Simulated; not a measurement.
# Zn12Ho4, PBE: a self-consistent calculation at fixed positions

Program: an electronic-structure code (development build), plane waves with its own PAW datasets. The cell is a known structure type with other elements put in, then strained and with its atoms displaced. It was generated, and needn't be a real material.

## Input

Lengths are in Å, energies in eV and positions fractional. Keys for the starting density, mixing and convergence are left out.

```yaml
crystal:
  lattice:
    - [6.323354, 0.146919, -0.048057]
    - [0.096738, 4.340986, -0.031481]
    - [-0.072631, -0.072261, 10.164997]
  atoms:
    - { symbol: Zn, position: [0.167058, 0.241824, 0.033242] }
    - { symbol: Zn, position: [0.252001, 0.697347, 0.561151] }
    - { symbol: Zn, position: [0.675682, 0.255146, 0.405555] }
    - { symbol: Zn, position: [0.796102, 0.817789, 0.956489] }
    - { symbol: Zn, position: [0.50955, 0.291249, 0.878] }
    - { symbol: Zn, position: [0.939639, 0.73243, 0.424327] }
    - { symbol: Zn, position: [0.047504, 0.213846, 0.605307] }
    - { symbol: Zn, position: [0.465102, 0.767937, 0.089974] }
    - { symbol: Ho, position: [0.26655, 0.226739, 0.360538] }
    - { symbol: Ho, position: [0.239566, 0.698807, 0.824486] }
    - { symbol: Ho, position: [0.755502, 0.244268, 0.161616] }
    - { symbol: Ho, position: [0.712016, 0.746693, 0.660026] }
    - { symbol: Zn, position: [0.938591, 0.251453, 0.839711] }
    - { symbol: Zn, position: [0.573479, 0.775741, 0.352707] }
    - { symbol: Zn, position: [0.460078, 0.214289, 0.635729] }
    - { symbol: Zn, position: [0.124387, 0.777839, 0.156043] }
kpoints:
  mp_grid: { grid: [3, 4, 2], shift: [0.5, 0.0, 0.5] }
magnetization:
  spin_polarized: false
scf:
  occupations: { method: fermi_dirac }
  lower_state_search: "off"
hamiltonian:
  pseudopotentials: { kind: paw }
  xc: pbe
basis:
  ecutwfc: 420
```

## Result

- Free energy: -85097.6167 eV per cell, -5318.6010 eV per atom (its zero depends on the PAW datasets)
- Energy extrapolated to zero smearing: -85096.2528 eV per cell
- Valence electrons: 228
- k-points at the start of the run: 12
- Spin: not polarised

Electrons near each atom are the smooth valence density's integral over a sphere (radii in Å: Zn 1.40, Ho 1.40). The spheres may overlap, only waves up to 11 Å⁻¹ are summed, and the values aren't ionic charges.

| Atom | Electrons |
|---|---|
| Zn 1 | 11.46 |
| Zn 2 | 11.59 |
| Zn 3 | 11.71 |
| Zn 4 | 11.37 |
| Zn 5 | 11.42 |
| Zn 6 | 11.41 |
| Zn 7 | 11.44 |
| Zn 8 | 11.40 |
| Ho 9 | 19.10 |
| Ho 10 | 19.14 |
| Ho 11 | 19.06 |
| Ho 12 | 19.08 |
| Zn 13 | 11.49 |
| Zn 14 | 11.61 |
| Zn 15 | 11.56 |
| Zn 16 | 11.44 |

Long-wave Fourier components of the smooth valence density, as the integral over the cell of the density times exp(-iG·r), in electrons:

| h k l | d, Å | Re | Im |
|---|---|---|---|
| 0 0 1 | 10.163 | -5.07 | 4.25 |
| 1 0 0 | 6.318 | -4.46 | -2.92 |
| 1 0 -1 | 5.400 | -0.27 | -1.98 |
| 1 0 1 | 5.332 | 10.9 | 3.10 |
| 0 0 2 | 5.082 | 1.65 | 2.26 |
| 0 1 0 | 4.337 | 3.67 | -1.65 |
| 0 1 -1 | 4.009 | 14.4 | 8.17 |
| 1 0 -2 | 3.988 | -3.37 | -1.82 |
| 0 1 1 | 3.969 | -12.2 | -9.29 |
| 1 0 2 | 3.933 | 16.0 | -6.55 |
| 1 1 0 | 3.654 | 2.03 | 5.15 |
| 1 -1 0 | 3.502 | 0.35 | 7.80 |
| 1 1 -1 | 3.461 | 27.1 | -1.88 |
| 1 1 1 | 3.417 | 15.3 | -5.69 |

This state isn't known to be the ground state. Spin polarisation was switched off, and a magnetic state may lie much lower.
